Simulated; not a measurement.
# Gd2P2O8, PBE: a self-consistent calculation at fixed positions

Program: an electronic-structure code (development build), plane waves with its own PAW datasets. The cell is a known structure type with other elements put in, then strained and with its atoms displaced. It was generated, and needn't be a real material.

## Input

Lengths are in Å, energies in eV and positions fractional. Keys for the starting density, mixing and convergence are left out.

```yaml
crystal:
  lattice:
    - [-3.4026, 3.408247, 2.990805]
    - [3.403157, -3.406047, 2.988932]
    - [3.406416, 3.409863, -2.988298]
  atoms:
    - { symbol: Gd, position: [0.874721, 0.131347, 0.74361] }
    - { symbol: Gd, position: [0.11766, 0.885142, 0.238612] }
    - { symbol: P, position: [0.623044, 0.370381, 0.252095] }
    - { symbol: P, position: [0.375816, 0.630836, 0.745093] }
    - { symbol: O, position: [0.655184, 0.218425, 0.423298] }
    - { symbol: O, position: [0.218016, 0.272521, 0.571292] }
    - { symbol: O, position: [0.291785, 0.20427, 0.054504] }
    - { symbol: O, position: [0.218031, 0.66257, 0.929548] }
    - { symbol: O, position: [0.368572, 0.787296, 0.576582] }
    - { symbol: O, position: [0.773381, 0.348991, 0.066503] }
    - { symbol: O, position: [0.706997, 0.781229, 0.938707] }
    - { symbol: O, position: [0.775008, 0.721089, 0.426403] }
kpoints:
  mp_grid: { grid: [4, 4, 4], shift: [0.0, 0.0, 0.5] }
magnetization:
  spin_polarized: false
scf:
  occupations: { method: fermi_dirac }
  lower_state_search: "off"
hamiltonian:
  pseudopotentials: { kind: paw }
  xc: pbe
basis:
  ecutwfc: 420
```

## Result

- Free energy: -24714.1302 eV per cell, -2059.5108 eV per atom (its zero depends on the PAW datasets)
- Energy extrapolated to zero smearing: -24713.2929 eV per cell
- Valence electrons: 94
- k-points at the start of the run: 32
- Spin: not polarised

Electrons near each atom are the smooth valence density's integral over a sphere (radii in Å: Gd 1.40, P 1.39, O 0.95). The spheres may overlap, only waves up to 11 Å⁻¹ are summed, and the values aren't ionic charges.

| Atom | Electrons |
|---|---|
| Gd 1 | 15.99 |
| Gd 2 | 16.02 |
| P 3 | 9.79 |
| P 4 | 9.49 |
| O 5 | 5.99 |
| O 6 | 5.86 |
| O 7 | 5.95 |
| O 8 | 5.90 |
| O 9 | 5.99 |
| O 10 | 5.93 |
| O 11 | 5.94 |
| O 12 | 5.87 |

Long-wave Fourier components of the smooth valence density, as its integral over the cell times exp(-iG·r), in electrons:

| h k l | d, Å | Re | Im |
|---|---|---|---|
| 0 0 1 | 4.821 | 0.99 | 0.28 |
| 1 -1 0 | 4.815 | 0.85 | -0.40 |
| 1 0 0 | 4.497 | 9.89 | 1.05 |
| 0 1 -1 | 4.494 | -10.2 | 2.06 |
| 0 1 0 | 4.494 | 12.8 | -0.72 |
| 1 0 -1 | 4.493 | 9.15 | -0.89 |
| 1 -1 1 | 3.409 | -34.1 | -4.37 |
| 1 -1 -1 | 3.405 | 32.9 | -1.00 |
| 1 1 -1 | 2.990 | -0.31 | 0.62 |
| 1 0 1 | 2.718 | -1.55 | -1.45 |
| 0 1 -2 | 2.716 | -3.22 | 2.28 |
| 0 1 1 | 2.716 | 3.14 | 0.37 |
| 2 -1 0 | 2.716 | -3.23 | -1.75 |
| 1 0 -2 | 2.715 | -3.35 | 0.87 |

This state isn't known to be the ground state.
